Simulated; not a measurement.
# Cd2V5Ge, a composed functional +U: a self-consistent calculation at fixed positions

Program: an electronic-structure code (development build), plane waves with its own PAW datasets. The cell is a crystal's, with a point defect. It was generated, and needn't be a real material.

## Input

Lengths are in Å, energies in eV and positions fractional. Keys for the starting density, mixing and convergence are left out.

```yaml
crystal:
  lattice:
    - [9.705046, 0.005135, 0.312269]
    - [0.002567, 5.038158, -0.037339]
    - [0.156135, -0.037339, 5.007793]
  atoms:
    - { symbol: Cd, position: [0.026525, 0.931901, 0.070955] }
    - { symbol: Cd, position: [0.503023, 0.93522, 0.020175] }
    - { symbol: V, position: [0.239741, 0.949786, 0.499631] }
    - { symbol: V, position: [0.732637, 0.006072, 0.559483] }
    - { symbol: Ge, position: [0.973732, 0.538733, 0.541457] }
    - { symbol: V, position: [0.450931, 0.496597, 0.405887] }
    - { symbol: V, position: [0.206228, 0.576612, 0.994901] }
    - { symbol: V, position: [0.806694, 0.515938, 0.896648] }
kpoints:
  mp_grid: { grid: [2, 4, 4], shift: [0.5, 0.5, 0.0] }
magnetization:
  spin_polarized: false
scf:
  occupations: { method: fermi_dirac }
  lower_state_search: "off"
hamiltonian:
  pseudopotentials: { kind: paw }
  xc: { exchange: { pbe: 0.73, slater: 0.27 }, correlation: vwn5 }
  hubbard:
    projectors: all-electron-ortho-atomic
    sites: [{ species: V, l: d, u_eff: 6.54 }]
basis:
  ecutwfc: 420
```

## Result

- Free energy: -35365.5945 eV per cell, -4420.6993 eV per atom (its zero depends on the PAW datasets)
- Energy extrapolated to zero smearing: -35365.5259 eV per cell
- Valence electrons: 119
- k-points at the start of the run: 16
- Spin: not polarised

Electrons near each atom are the smooth valence density's integral over a sphere (radii in Å: Cd 1.40, V 1.40, Ge 1.40). The spheres may overlap, only waves up to 11 Å⁻¹ are summed, and the values aren't ionic charges.

| Atom | Electrons |
|---|---|
| Cd 1 | 18.74 |
| Cd 2 | 18.64 |
| V 3 | 11.66 |
| V 4 | 11.63 |
| Ge 5 | 12.79 |
| V 6 | 11.66 |
| V 7 | 11.76 |
| V 8 | 11.81 |

Eigenvalues of the Hubbard occupation matrices (for one spin):

- V 3 3d: 0.01 0.02 0.02 0.93 0.94
- V 4 3d: 0.01 0.01 0.01 0.93 0.94
- V 6 3d: 0.01 0.01 0.01 0.94 0.95
- V 7 3d: 0.01 0.02 0.03 0.92 0.94
- V 8 3d: 0.01 0.03 0.03 0.88 0.95

Long-wave Fourier components of the smooth valence density, as its integral over the cell times exp(-iG·r), in electrons:

| h k l | d, Å | Re | Im |
|---|---|---|---|
| 1 0 0 | 9.691 | 8.34 | -4.73 |
| 0 1 0 | 5.038 | 9.54 | 25.6 |
| 0 0 1 | 5.000 | 10.2 | -1.62 |
| 2 0 0 | 4.845 | 14.7 | 1.63 |
| 1 0 1 | 4.562 | -11.4 | 2.56 |
| 1 1 0 | 4.473 | -0.39 | 3.81 |
| 1 -1 0 | 4.467 | -16.0 | -6.38 |
| 1 0 -1 | 4.333 | 14.1 | -8.30 |
| 2 0 1 | 3.595 | 12.9 | -27.3 |
| 0 1 -1 | 3.575 | 8.32 | 19.2 |
| 0 1 1 | 3.522 | 12.4 | 4.13 |
| 2 1 0 | 3.495 | 8.73 | -11.5 |
| 2 -1 0 | 3.489 | 1.79 | -25.3 |
| 1 -1 1 | 3.404 | -3.33 | -12.5 |

A later search on this cell and these settings reached a lower state, so the state above isn't the ground state.
